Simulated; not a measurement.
# Co2P2Yb, PBE +U with spin-orbit coupling: a self-consistent calculation at fixed positions

Program: an electronic-structure code (development build), plane waves with its own PAW datasets. The cell is a known structure type with other elements put in, then strained and with its atoms displaced. It was generated, and needn't be a real material.

## Input

Lengths are in Å, energies in eV and positions fractional. Keys for the starting density, mixing and convergence are left out.

```yaml
crystal:
  lattice:
    - [2.085512, 3.566627, 0.031163]
    - [-1.897521, 3.45809, -0.062134]
    - [0.155933, -0.029886, 6.448388]
  atoms:
    - { symbol: Co, position: [0.314455, 0.336162, 0.629081] }
    - { symbol: Co, position: [0.607273, 0.705028, 0.35314] }
    - { symbol: P, position: [0.361076, 0.351688, 0.263053] }
    - { symbol: P, position: [0.652228, 0.699034, 0.73084] }
    - { symbol: Yb, position: [0.972436, 0.033037, 0.012541] }
kpoints:
  mp_grid: { grid: [5, 5, 3], shift: [0.5, 0.0, 0.0] }
magnetization:
  noncollinear: true
  spin_orbit: true
scf:
  occupations: { method: fermi_dirac }
hamiltonian:
  pseudopotentials: { kind: paw_fr }
  xc: pbe
  hubbard:
    projectors: all-electron-ortho-atomic
    sites: [{ species: Yb, l: f, u: 2.64, j: 0.75 }]
basis:
  ecutwfc: 420
```

## Result

- Free energy: -25577.8413 eV per cell, -5115.5683 eV per atom (its zero depends on the PAW datasets)
- Energy extrapolated to zero smearing: -25577.7325 eV per cell
- Valence electrons: 68
- k-points at the start of the run: 38
- Spin: spinor wavefunctions, with every site's spin moment under 0.01 μB

Electrons near each atom are the smooth valence density's integral over a sphere (radii in Å: Co 1.39, P 1.39, Yb 1.40). The spheres may overlap, only waves up to 11 Å⁻¹ are summed, and the values aren't ionic charges.

| Atom | Electrons |
|---|---|
| Co 1 | 16.59 |
| Co 2 | 16.71 |
| P 3 | 4.80 |
| P 4 | 4.59 |
| Yb 5 | 22.06 |

Eigenvalues of the Hubbard occupation matrices (spin and orbital together):

- Yb 5 4f: 0.94 0.94 0.95 0.95 0.96 0.96 0.97 0.97 0.99 0.99 1.00 1.00 1.00 1.00

Long-wave Fourier components of the smooth valence density, as its integral over the cell times exp(-iG·r), in electrons:

| h k l | d, Å | Re | Im |
|---|---|---|---|
| 0 0 1 | 6.443 | 0.38 | -2.88 |
| 1 0 0 | 3.542 | -1.25 | -0.79 |
| 1 1 0 | 3.508 | 2.85 | -1.75 |
| 0 1 0 | 3.381 | 4.60 | -1.93 |
| 0 0 2 | 3.221 | 8.65 | -3.33 |
| 1 0 1 | 3.154 | 38.5 | 9.36 |
| 1 1 -1 | 3.095 | 38.5 | 3.02 |
| 1 1 1 | 3.067 | 11.1 | -4.06 |
| 1 0 -1 | 3.056 | 13.8 | 2.90 |
| 0 1 -1 | 3.052 | 8.74 | -0.68 |
| 0 1 1 | 2.938 | 36.5 | -5.91 |
| 1 0 2 | 2.429 | 1.49 | -5.13 |
| 0 1 -2 | 2.388 | 35.2 | -5.85 |
| 1 1 -2 | 2.386 | -2.22 | 1.36 |

A later search on this cell and these settings reached a lower state, so the state above isn't the ground state.
